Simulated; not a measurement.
# Co3Fe3Be4B2, PBE: a self-consistent calculation at fixed positions

Program: an electronic-structure code (development build), plane waves with its own PAW datasets. The cell is a stack of two films. It was generated, and needn't be a real material.

## Input

Lengths are in Å, energies in eV and positions fractional. Keys for the starting density, mixing and convergence are left out.

```yaml
crystal:
  lattice:
    - [3.104787, 0.073231, 0.027375]
    - [-0.073231, -3.089433, -0.062522]
    - [0.116598, 0.266296, 13.299417]
  atoms:
    - { symbol: Co, position: [0.90514, 0.99406, 0.137349] }
    - { symbol: Co, position: [0.877609, 0.021827, 0.329694] }
    - { symbol: Co, position: [0.896181, 0.990286, 0.521119] }
    - { symbol: Fe, position: [0.390283, 0.511131, 0.046764] }
    - { symbol: Fe, position: [0.384825, 0.499652, 0.230637] }
    - { symbol: Fe, position: [0.386562, 0.508813, 0.421874] }
    - { symbol: Be, position: [0.745034, 0.303066, 0.735727] }
    - { symbol: Be, position: [0.233973, 0.831362, 0.93755] }
    - { symbol: Be, position: [0.248747, 0.808741, 0.737645] }
    - { symbol: Be, position: [0.759266, 0.31064, 0.94164] }
    - { symbol: B, position: [0.257151, 0.291059, 0.634963] }
    - { symbol: B, position: [0.754362, 0.818329, 0.835683] }
kpoints:
  mp_grid: { grid: [6, 6, 2], shift: [0.0, 0.5, 0.0] }
magnetization:
  spin_polarized: false
scf:
  occupations: { method: fermi_dirac }
  lower_state_search: "off"
hamiltonian:
  pseudopotentials: { kind: paw }
  xc: pbe
basis:
  ecutwfc: 420
```

## Result

- Free energy: -29495.4988 eV per cell, -2457.9582 eV per atom (its zero depends on the PAW datasets)
- Energy extrapolated to zero smearing: -29495.1328 eV per cell
- Valence electrons: 113
- k-points at the start of the run: 36
- Spin: not polarised

Electrons near each atom are the smooth valence density's integral over a sphere (radii in Å: Co 1.39, Fe 1.40, Be 1.31, B 1.15). The spheres may overlap, only waves up to 11 Å⁻¹ are summed, and the values aren't ionic charges.

| Atom | Electrons |
|---|---|
| Co 1 | 16.79 |
| Co 2 | 16.80 |
| Co 3 | 16.58 |
| Fe 4 | 16.20 |
| Fe 5 | 15.83 |
| Fe 6 | 15.72 |
| Be 7 | 2.40 |
| Be 8 | 2.77 |
| Be 9 | 2.40 |
| Be 10 | 2.69 |
| B 11 | 2.62 |
| B 12 | 2.90 |

Long-wave Fourier components of the smooth valence density, as its integral over the cell times exp(-iG·r), in electrons:

| h k l | d, Å | Re | Im |
|---|---|---|---|
| 0 0 1 | 13.290 | -7.85 | -42.9 |
| 0 0 2 | 6.645 | 8.14 | -4.53 |
| 0 0 3 | 4.430 | -7.68 | -11.1 |
| 0 0 4 | 3.322 | 3.13 | -7.92 |
| 1 0 0 | 3.102 | 3.49 | 1.09 |
| 0 1 0 | 3.085 | 3.64 | 0.83 |
| 0 1 -1 | 3.032 | -11.2 | 0.60 |
| 1 0 1 | 3.031 | -10.6 | -6.28 |
| 1 0 -1 | 3.010 | -7.98 | -7.54 |
| 0 1 1 | 2.979 | -12.8 | 3.56 |
| 0 1 -2 | 2.841 | -1.22 | 6.70 |
| 1 0 2 | 2.828 | -0.98 | -6.98 |
| 1 0 -2 | 2.793 | -0.23 | 3.44 |
| 0 1 2 | 2.757 | -1.61 | -2.53 |

This state isn't known to be the ground state.
